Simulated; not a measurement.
# CdC4F6, RPBE: a self-consistent calculation at fixed positions

Program: an electronic-structure code (development build), plane waves with its own PAW datasets. The cell is a known structure type with other elements put in, then strained and with its atoms displaced. It was generated, and needn't be a real material.

## Input

Lengths are in Å, energies in eV and positions fractional. Keys for the starting density, mixing and convergence are left out.

```yaml
crystal:
  lattice:
    - [5.003093, -0.015259, 0.003659]
    - [-1.724409, 5.580976, -0.000832]
    - [-2.124219, -2.371497, 5.642518]
  atoms:
    - { symbol: Cd, position: [0.976101, 0.98363, 0.997928] }
    - { symbol: C, position: [0.214565, 0.123701, 0.803904] }
    - { symbol: C, position: [0.792528, 0.854347, 0.19845] }
    - { symbol: F, position: [0.384404, 0.023746, 0.733379] }
    - { symbol: F, position: [0.581075, 0.976113, 0.250536] }
    - { symbol: C, position: [0.18861, 0.317356, 0.749202] }
    - { symbol: C, position: [0.76071, 0.614404, 0.243214] }
    - { symbol: F, position: [0.365804, 0.4047, 0.631584] }
    - { symbol: F, position: [0.661595, 0.607925, 0.390229] }
    - { symbol: F, position: [0.999689, 0.446058, 0.777992] }
    - { symbol: F, position: [0.984666, 0.549981, 0.228524] }
kpoints:
  mp_grid: { grid: [4, 4, 3], shift: [0.5, 0.0, 0.0] }
magnetization:
  spin_polarized: false
scf:
  occupations: { method: gaussian, width: 0.0587 }
  lower_state_search: "off"
hamiltonian:
  pseudopotentials: { kind: paw }
  xc: rpbe
basis:
  ecutwfc: 420
```

## Result

- Free energy: -14124.5615 eV per cell, -1284.0510 eV per atom (its zero depends on the PAW datasets)
- Energy extrapolated to zero smearing: -14124.5615 eV per cell
- Valence electrons: 78
- k-points at the start of the run: 24
- Spin: not polarised

Electrons near each atom are the smooth valence density's integral over a sphere (radii in Å: Cd 1.40, C 1.06, F 0.96). The spheres may overlap, only waves up to 11 Å⁻¹ are summed, and the values aren't ionic charges.

| Atom | Electrons |
|---|---|
| Cd 1 | 18.95 |
| C 2 | 5.06 |
| C 3 | 4.14 |
| F 4 | 6.90 |
| F 5 | 6.70 |
| C 6 | 4.97 |
| C 7 | 5.87 |
| F 8 | 6.77 |
| F 9 | 7.00 |
| F 10 | 6.77 |
| F 11 | 6.88 |

Long-wave Fourier components of the smooth valence density, as its integral over the cell times exp(-iG·r), in electrons:

| h k l | d, Å | Re | Im |
|---|---|---|---|
| 0 0 1 | 5.644 | 11.7 | 0.80 |
| 0 1 0 | 5.138 | 8.12 | 1.50 |
| 0 1 -1 | 4.851 | 2.37 | 0.50 |
| 1 0 -1 | 4.489 | -1.25 | 1.30 |
| 1 0 0 | 4.301 | 13.6 | 2.67 |
| 1 -1 0 | 4.292 | 16.8 | -1.79 |
| 1 -1 -1 | 3.613 | 7.33 | -0.27 |
| 1 -1 1 | 3.249 | 7.00 | 2.99 |
| 0 1 1 | 3.227 | 35.9 | 1.59 |
| 1 1 -1 | 3.188 | 8.77 | 2.44 |
| 1 0 -2 | 3.043 | 15.7 | 1.08 |
| 0 1 -2 | 3.017 | 15.3 | 3.05 |
| 1 0 1 | 2.871 | 39.8 | 2.22 |
| 0 0 2 | 2.822 | -13.7 | -0.51 |

This state isn't known to be the ground state.
